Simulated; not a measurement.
# RuCr4S8, a composed functional: a self-consistent calculation at fixed positions

Program: an electronic-structure code (development build), plane waves with its own PAW datasets. The cell is a crystal's, with a point defect. It was generated, and needn't be a real material.

## Input

Lengths are in Å, energies in eV and positions fractional. Keys for the starting density, mixing and convergence are left out.

```yaml
crystal:
  lattice:
    - [0.023509, 6.908736, -0.050533]
    - [2.87094, -1.758471, 5.549862]
    - [5.951109, 0.020416, 0.003758]
  atoms:
    - { symbol: Ru, position: [0.742977, 0.003184, 0.483139], spin: 2.0 }
    - { symbol: Cr, position: [0.13597, 0.46047, 0.768267], spin: -3.0 }
    - { symbol: Cr, position: [0.61898, 0.492877, 0.785666], spin: -3.0 }
    - { symbol: Cr, position: [0.394727, 0.490109, 0.247801], spin: -3.0 }
    - { symbol: Cr, position: [0.880223, 0.541338, 0.215433], spin: -3.0 }
    - { symbol: S, position: [0.424937, 0.72531, 0.481971] }
    - { symbol: S, position: [0.951284, 0.743319, 0.473004] }
    - { symbol: S, position: [0.09458, 0.267732, 0.495786] }
    - { symbol: S, position: [0.570018, 0.285232, 0.521324] }
    - { symbol: S, position: [0.200497, 0.741949, 0.946433] }
    - { symbol: S, position: [0.678055, 0.762957, 0.938294] }
    - { symbol: S, position: [0.30414, 0.237507, 0.04526] }
    - { symbol: S, position: [0.825886, 0.235809, 0.088485] }
kpoints:
  mp_grid: { grid: [3, 3, 4], shift: [0.0, 0.5, 0.5] }
magnetization:
  spin_polarized: true
scf:
  occupations: { method: fermi_dirac, width: 0.0235 }
hamiltonian:
  pseudopotentials: { kind: paw }
  xc:
    exchange: { pbe: { weight: 1.0, kappa: 1.286, mu: 0.2136 } }
    correlation: { pbe: { weight: 1.0, beta: 0.0809 } }
total_charge: 1
basis:
  ecutwfc: 420
```

## Result

- Free energy: -26614.3551 eV per cell, -2047.2581 eV per atom (its zero depends on the PAW datasets)
- Energy extrapolated to zero smearing: -26614.3494 eV per cell
- Valence electrons: 119
- k-points at the start of the run: 18
- Spin: collinear
- Total spin moment of the cell: about -9.0 μB

Electrons near each atom are the smooth valence density's integral over a sphere (radii in Å: Ru 1.40, Cr 1.40, S 1.32). The spheres may overlap, only waves up to 11 Å⁻¹ are summed, and the values aren't ionic charges. The spin moments are the program's own, from other spheres that don't overlap.

| Atom | Electrons | Spin moment, μB |
|---|---|---|
| Ru 1 | 15.27 | 0.33 |
| Cr 2 | 13.44 | -2.34 |
| Cr 3 | 13.38 | -2.35 |
| Cr 4 | 13.64 | -2.17 |
| Cr 5 | 13.36 | -2.48 |
| S 6 | 5.37 | 0.12 |
| S 7 | 5.26 | 0.16 |
| S 8 | 5.33 | 0.13 |
| S 9 | 5.41 | 0.10 |
| S 10 | 5.22 | 0.19 |
| S 11 | 5.47 | 0.11 |
| S 12 | 5.34 | 0.15 |
| S 13 | 5.58 | 0.13 |

Long-wave Fourier components of the smooth valence density, as its integral over the cell times exp(-iG·r), in electrons:

| h k l | d, Å | Re | Im |
|---|---|---|---|
| 1 0 0 | 6.567 | -2.44 | 12.0 |
| 0 1 0 | 5.535 | -35.7 | -1.30 |
| 0 0 1 | 5.279 | -7.70 | -2.76 |
| 0 1 1 | 5.204 | -16.1 | -0.85 |
| 1 -1 0 | 5.081 | 6.36 | 13.0 |
| 1 0 1 | 4.451 | 4.48 | -11.3 |
| 1 -1 -1 | 4.401 | 3.35 | -13.2 |
| 1 0 -1 | 3.844 | -2.11 | -7.76 |
| 1 1 1 | 3.818 | 1.48 | -14.1 |
| 1 1 0 | 3.703 | -1.66 | 12.6 |
| 2 -1 0 | 3.311 | -8.58 | -1.56 |
| 2 0 0 | 3.284 | -9.01 | -1.83 |
| 1 -1 1 | 3.201 | -2.72 | -11.3 |
| 0 1 -1 | 3.160 | -14.7 | 1.70 |

This state isn't known to be the ground state.
